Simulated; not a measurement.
# Ga2O4Cu2, r2SCAN +U: a self-consistent calculation at fixed positions

Program: an electronic-structure code (development build), plane waves with its own PAW datasets. The cell matches entry 1537363 of the Crystallography Open Database, at 0.966 times its volume per atom.

## Input

Lengths are in Å, energies in eV and positions fractional. Keys for the starting density, mixing and convergence are left out.

```yaml
crystal:
  lattice:
    - [11.03542598, 2.89508845, 0.0]
    - [10.2759117, 4.24300537, 2.56215718]
    - [11.03542598, 1.34791692, 2.56215718]
  atoms:
    - { symbol: Ga, position: [0.25, 0.25, 0.25] }
    - { symbol: Ga, position: [0.75, 0.75, 0.75] }
    - { symbol: O, position: [0.055, 0.055, 0.055] }
    - { symbol: O, position: [0.555, 0.555, 0.555] }
    - { symbol: O, position: [0.445, 0.445, 0.445] }
    - { symbol: O, position: [0.945, 0.945, 0.945] }
    - { symbol: Cu, position: [0.0, 0.0, 0.0] }
    - { symbol: Cu, position: [0.5, 0.5, 0.5] }
kpoints:
  mp_grid: { grid: [7, 7, 7], shift: [0.0, 0.0, 0.0] }
magnetization:
  spin_polarized: true
scf:
  occupations: { method: fermi_dirac, width: 0.0739 }
hamiltonian:
  pseudopotentials: { kind: paw }
  xc: r2scan
  hubbard:
    projectors: all-electron-ortho-atomic
    sites: [{ species: Cu, l: d, u_eff: 1.58 }]
basis:
  ecutwfc: 500
```

## Result

- Free energy: -23118.5177 eV per cell, -2889.8147 eV per atom (its zero depends on the PAW datasets)
- Energy extrapolated to zero smearing: -23118.5177 eV per cell
- Valence electrons: 88
- k-points at the start of the run: 44
- Spin: collinear, with every site's spin moment under 0.01 μB

Electrons near each atom are the smooth valence density's integral over a sphere (radii in Å: Ga 1.40, O 0.95, Cu 1.40). The spheres may overlap, only waves up to 11 Å⁻¹ are summed, and the values aren't ionic charges.

| Atom | Electrons |
|---|---|
| Ga 1 | 12.99 |
| Ga 2 | 12.99 |
| O 3 | 5.82 |
| O 4 | 5.82 |
| O 5 | 5.82 |
| O 6 | 5.82 |
| Cu 7 | 18.91 |
| Cu 8 | 18.91 |

Long-wave Fourier components of the smooth valence density, as its integral over the cell times exp(-iG·r), in electrons:

| h k l | d, Å | Re | Im |
|---|---|---|---|
| 2 2 2 | 5.639 | 1.41 | 0.00 |
| 4 4 4 | 2.819 | 36.6 | 0.00 |
| 1 1 0 | 2.562 | 22.8 | 0.00 |
| 1 0 1 | 2.562 | 22.8 | 0.00 |
| 0 1 1 | 2.562 | 22.8 | 0.00 |
| 1 1 2 | 2.478 | 45.5 | 0.00 |
| 1 2 1 | 2.478 | 45.5 | 0.00 |
| 2 1 1 | 2.478 | 45.5 | 0.00 |
| 3 3 2 | 2.210 | 26.8 | 0.00 |
| 3 2 3 | 2.210 | 26.8 | 0.00 |
| 2 3 3 | 2.210 | 26.8 | 0.00 |
| 3 3 4 | 2.058 | -2.98 | 0.00 |
| 3 4 3 | 2.058 | -2.98 | 0.00 |
| 4 3 3 | 2.058 | -2.98 | 0.00 |

This state isn't known to be the ground state.
